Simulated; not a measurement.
# OsHf, PBE: a self-consistent calculation at fixed positions

Program: an electronic-structure code (development build), plane waves with its own PAW datasets. The cell matches entry 1523505 of the Crystallography Open Database, at 1.026 times its volume per atom.

## Input

Lengths are in Å, energies in eV and positions fractional. Keys for the starting density, mixing and convergence are left out.

```yaml
crystal:
  lattice:
    - [3.266754, 0.0, 0.0]
    - [0.0, 3.266754, 0.0]
    - [0.0, 0.0, 3.266754]
  atoms:
    - { symbol: Os, position: [0.5, 0.5, 0.5] }
    - { symbol: Hf, position: [0.0, 0.0, 0.0] }
kpoints:
  mp_grid: { grid: [6, 6, 6], shift: [0.5, 0.5, 0.5] }
magnetization:
  spin_polarized: false
scf:
  occupations: { method: cold, width: 0.0485 }
  lower_state_search: "off"
hamiltonian:
  pseudopotentials: { kind: paw }
  xc: pbe
basis:
  ecutwfc: 420
```

## Result

- Free energy: -27107.2519 eV per cell, -13553.6260 eV per atom (its zero depends on the PAW datasets)
- Energy extrapolated to zero smearing: -27107.2519 eV per cell
- Valence electrons: 42
- k-points at the start of the run: 10
- Spin: not polarised

Electrons near each atom are the smooth valence density's integral over a sphere (radii in Å: Os 1.40, Hf 1.40). The spheres may overlap, only waves up to 11 Å⁻¹ are summed, and the values aren't ionic charges.

| Atom | Electrons |
|---|---|
| Os 1 | 14.92 |
| Hf 2 | 24.17 |

Long-wave Fourier components of the smooth valence density, as its integral over the cell times exp(-iG·r), in electrons:

| h k l | d, Å | Re | Im |
|---|---|---|---|
| 0 0 1 | 3.267 | 8.45 | 0.00 |
| 0 1 0 | 3.267 | 8.45 | 0.00 |
| 1 0 0 | 3.267 | 8.45 | 0.00 |
| 0 1 1 | 2.310 | 20.6 | 0.00 |
| 0 1 -1 | 2.310 | 20.6 | 0.00 |
| 1 0 1 | 2.310 | 20.6 | 0.00 |
| 1 0 -1 | 2.310 | 20.6 | 0.00 |
| 1 1 0 | 2.310 | 20.6 | 0.00 |
| 1 -1 0 | 2.310 | 20.6 | 0.00 |
| 1 1 1 | 1.886 | 6.83 | 0.00 |
| 1 1 -1 | 1.886 | 6.83 | 0.00 |
| 1 -1 1 | 1.886 | 6.83 | 0.00 |
| 1 -1 -1 | 1.886 | 6.83 | 0.00 |
| 0 0 2 | 1.633 | 12.3 | 0.00 |

This state isn't known to be the ground state.
